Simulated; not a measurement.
# F6AsK, r2SCAN: a self-consistent calculation at fixed positions

Program: an electronic-structure code (development build), plane waves with its own PAW datasets. The cell is a crystal's, with a point defect. It was generated, and needn't be a real material. It carries a charge of -1 e.

## Input

Lengths are in Å, energies in eV and positions fractional. Keys for the starting density, mixing and convergence are left out.

```yaml
crystal:
  lattice:
    - [3.680788, 2.036687, 2.330589]
    - [-3.760716, 2.198209, 2.310275]
    - [0.099918, -4.26635, 2.348112]
  atoms:
    - { symbol: F, position: [0.255853, 0.23617, 0.898776] }
    - { symbol: F, position: [0.94194, 0.230571, 0.225216] }
    - { symbol: F, position: [0.258629, 0.947429, 0.326999] }
    - { symbol: F, position: [0.760874, 0.711087, 0.036581] }
    - { symbol: F, position: [0.122054, 0.744242, 0.731942] }
    - { symbol: As, position: [0.713824, 0.106056, 0.72382] }
    - { symbol: F, position: [0.034624, 0.017657, 0.993446] }
    - { symbol: K, position: [0.491784, 0.444039, 0.478526] }
kpoints:
  mp_grid: { grid: [4, 4, 4], shift: [0.0, 0.0, 0.0] }
magnetization:
  spin_polarized: false
scf:
  occupations: { method: tetrahedron }
  lower_state_search: "off"
hamiltonian:
  pseudopotentials: { kind: paw }
  xc: r2scan
total_charge: -1
basis:
  ecutwfc: 500
```

## Result

- Free energy: -11244.9851 eV per cell, -1405.6231 eV per atom (its zero depends on the PAW datasets)
- Valence electrons: 67
- k-points at the start of the run: 36
- Spin: not polarised

Electrons near each atom are the smooth valence density's integral over a sphere (radii in Å: F 0.96, As 1.40, K 1.40). The spheres may overlap, only waves up to 11 Å⁻¹ are summed, and the values aren't ionic charges.

| Atom | Electrons |
|---|---|
| F 1 | 6.70 |
| F 2 | 6.69 |
| F 3 | 6.67 |
| F 4 | 6.63 |
| F 5 | 6.63 |
| As 6 | 13.52 |
| F 7 | 6.74 |
| K 8 | 7.98 |

Long-wave Fourier components of the smooth valence density, as the integral over the cell of the density times exp(-iG·r), in electrons:

| h k l | d, Å | Re | Im |
|---|---|---|---|
| 0 1 0 | 4.758 | 14.9 | -8.32 |
| 0 0 1 | 4.732 | 6.02 | 8.08 |
| 1 0 0 | 4.682 | 6.85 | 1.59 |
| 0 1 -1 | 3.763 | 4.82 | -3.15 |
| 1 -1 0 | 3.718 | 6.18 | -2.12 |
| 1 0 -1 | 3.624 | 17.1 | 4.53 |
| 1 0 1 | 3.095 | 6.93 | -0.48 |
| 0 1 1 | 3.056 | 6.37 | 4.40 |
| 1 1 0 | 3.054 | 10.7 | 2.02 |
| 1 -1 1 | 2.976 | 10.5 | -5.41 |
| 1 1 -1 | 2.892 | 11.1 | -6.33 |
| 1 -1 -1 | 2.874 | 13.8 | 7.89 |
| 0 2 0 | 2.379 | -4.96 | -8.12 |
| 0 0 2 | 2.366 | -5.82 | 2.44 |

This state isn't known to be the ground state.
